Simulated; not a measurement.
# PtBr6ErCs2, PBE: a self-consistent calculation at fixed positions

Program: an electronic-structure code (development build), plane waves with its own PAW datasets. The cell is a known structure type with other elements put in, then strained and with its atoms displaced. It was generated, and needn't be a real material.

## Input

Lengths are in Å, energies in eV and positions fractional. Keys for the starting density, mixing and convergence are left out.

```yaml
crystal:
  lattice:
    - [-0.237902, 5.626551, 5.850968]
    - [5.578583, -0.111053, 5.724118]
    - [5.404842, 5.32596, 0.062688]
  atoms:
    - { symbol: Pt, position: [0.509144, 0.491663, 0.526268] }
    - { symbol: Br, position: [0.759947, 0.203318, 0.280608] }
    - { symbol: Br, position: [0.270354, 0.754584, 0.224825] }
    - { symbol: Br, position: [0.214562, 0.771766, 0.777599] }
    - { symbol: Br, position: [0.730957, 0.253561, 0.771987] }
    - { symbol: Br, position: [0.256057, 0.251729, 0.723155] }
    - { symbol: Br, position: [0.755612, 0.741422, 0.243589] }
    - { symbol: Er, position: [0.018587, 0.966509, 0.008994] }
    - { symbol: Cs, position: [0.26715, 0.27979, 0.237545] }
    - { symbol: Cs, position: [0.728025, 0.760713, 0.74847] }
kpoints:
  mp_grid: { grid: [3, 3, 3], shift: [0.5, 0.0, 0.0] }
magnetization:
  spin_polarized: false
scf:
  occupations: { method: fermi_dirac }
  lower_state_search: "off"
hamiltonian:
  pseudopotentials: { kind: paw }
  xc: pbe
basis:
  ecutwfc: 420
```

## Result

- Free energy: -52661.6565 eV per cell, -5266.1656 eV per atom (its zero depends on the PAW datasets)
- Energy extrapolated to zero smearing: -52661.3127 eV per cell
- Valence electrons: 100
- k-points at the start of the run: 14
- Spin: not polarised

Electrons near each atom are the smooth valence density's integral over a sphere (radii in Å: Pt 1.40, Br 1.40, Er 1.40, Cs 1.40). The spheres may overlap, only waves up to 11 Å⁻¹ are summed, and the values aren't ionic charges.

| Atom | Electrons |
|---|---|
| Pt 1 | 16.57 |
| Br 2 | 6.07 |
| Br 3 | 6.12 |
| Br 4 | 6.23 |
| Br 5 | 6.10 |
| Br 6 | 6.05 |
| Br 7 | 6.07 |
| Er 8 | 20.15 |
| Cs 9 | 6.68 |
| Cs 10 | 6.68 |

Long-wave Fourier components of the smooth valence density, as its integral over the cell times exp(-iG·r), in electrons:

| h k l | d, Å | Re | Im |
|---|---|---|---|
| 1 0 0 | 6.760 | 2.01 | -1.22 |
| 0 1 0 | 6.564 | 4.56 | 3.49 |
| 1 1 1 | 6.382 | 7.16 | 3.21 |
| 0 0 1 | 6.287 | 5.10 | 1.44 |
| 1 1 0 | 5.753 | 32.9 | 4.72 |
| 0 1 1 | 5.599 | 32.5 | 4.57 |
| 1 0 1 | 5.518 | 31.9 | -7.83 |
| 1 -1 0 | 4.083 | 30.7 | -6.36 |
| 2 1 1 | 4.050 | 30.3 | -4.67 |
| 1 0 -1 | 4.032 | 30.8 | -1.00 |
| 1 2 1 | 3.994 | 30.2 | -0.97 |
| 0 1 -1 | 3.918 | 29.2 | 8.90 |
| 1 1 2 | 3.793 | 29.3 | -1.48 |
| 2 1 0 | 3.514 | 4.95 | 0.30 |

This state isn't known to be the ground state.
